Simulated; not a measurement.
# Br2O2I2, r2SCAN: a self-consistent calculation at fixed positions

Program: an electronic-structure code (development build), plane waves with its own PAW datasets. The cell is a known structure type with other elements put in, at an estimated volume. It was generated, and needn't be a real material.

## Input

Lengths are in Å, energies in eV and positions fractional. Keys for the starting density, mixing and convergence are left out.

```yaml
crystal:
  lattice:
    - [4.08419, 0.0, 0.0]
    - [0.0, 4.08419, 0.0]
    - [0.0, 0.0, 9.264705]
  atoms:
    - { symbol: Br, position: [0.0, 0.5, 0.13] }
    - { symbol: Br, position: [0.5, 0.0, 0.87] }
    - { symbol: O, position: [0.0, 0.0, 0.0] }
    - { symbol: O, position: [0.5, 0.5, 0.0] }
    - { symbol: I, position: [0.0, 0.5, 0.67] }
    - { symbol: I, position: [0.5, 0.0, 0.33] }
kpoints:
  mp_grid: { grid: [5, 5, 2], shift: [0.0, 0.0, 0.5] }
magnetization:
  spin_polarized: false
scf:
  occupations: { method: fermi_dirac, width: 0.056 }
  lower_state_search: "off"
hamiltonian:
  pseudopotentials: { kind: paw }
  xc: r2scan
basis:
  ecutwfc: 500
```

## Result

- Free energy: -21767.2633 eV per cell, -3627.8772 eV per atom (its zero depends on the PAW datasets)
- Energy extrapolated to zero smearing: -21767.2341 eV per cell
- Valence electrons: 60
- k-points at the start of the run: 6
- Spin: not polarised

Electrons near each atom are the smooth valence density's integral over a sphere (radii in Å: Br 1.40, O 0.95, I 1.40). The spheres may overlap, only waves up to 11 Å⁻¹ are summed, and the values aren't ionic charges.

| Atom | Electrons |
|---|---|
| Br 1 | 5.68 |
| Br 2 | 5.68 |
| O 3 | 5.31 |
| O 4 | 5.31 |
| I 5 | 14.91 |
| I 6 | 14.91 |

Long-wave Fourier components of the smooth valence density, as its integral over the cell times exp(-iG·r), in electrons:

| h k l | d, Å | Re | Im |
|---|---|---|---|
| 0 0 1 | 9.265 | 4.87 | 0.00 |
| 0 0 2 | 4.632 | -4.33 | 0.00 |
| 0 1 1 | 3.737 | 0.00 | -15.3 |
| 0 1 -1 | 3.737 | 0.00 | 15.3 |
| 1 0 1 | 3.737 | 0.00 | 15.3 |
| 1 0 -1 | 3.737 | 0.00 | -15.3 |
| 0 0 3 | 3.088 | 25.0 | 0.00 |
| 0 1 2 | 3.063 | 0.00 | 22.8 |
| 0 1 -2 | 3.063 | 0.00 | -22.8 |
| 1 0 2 | 3.063 | 0.00 | -22.8 |
| 1 0 -2 | 3.063 | 0.00 | 22.8 |
| 1 1 0 | 2.888 | -16.0 | 0.00 |
| 1 -1 0 | 2.888 | -16.0 | 0.00 |
| 1 1 1 | 2.757 | 14.1 | 0.00 |

This state isn't known to be the ground state.
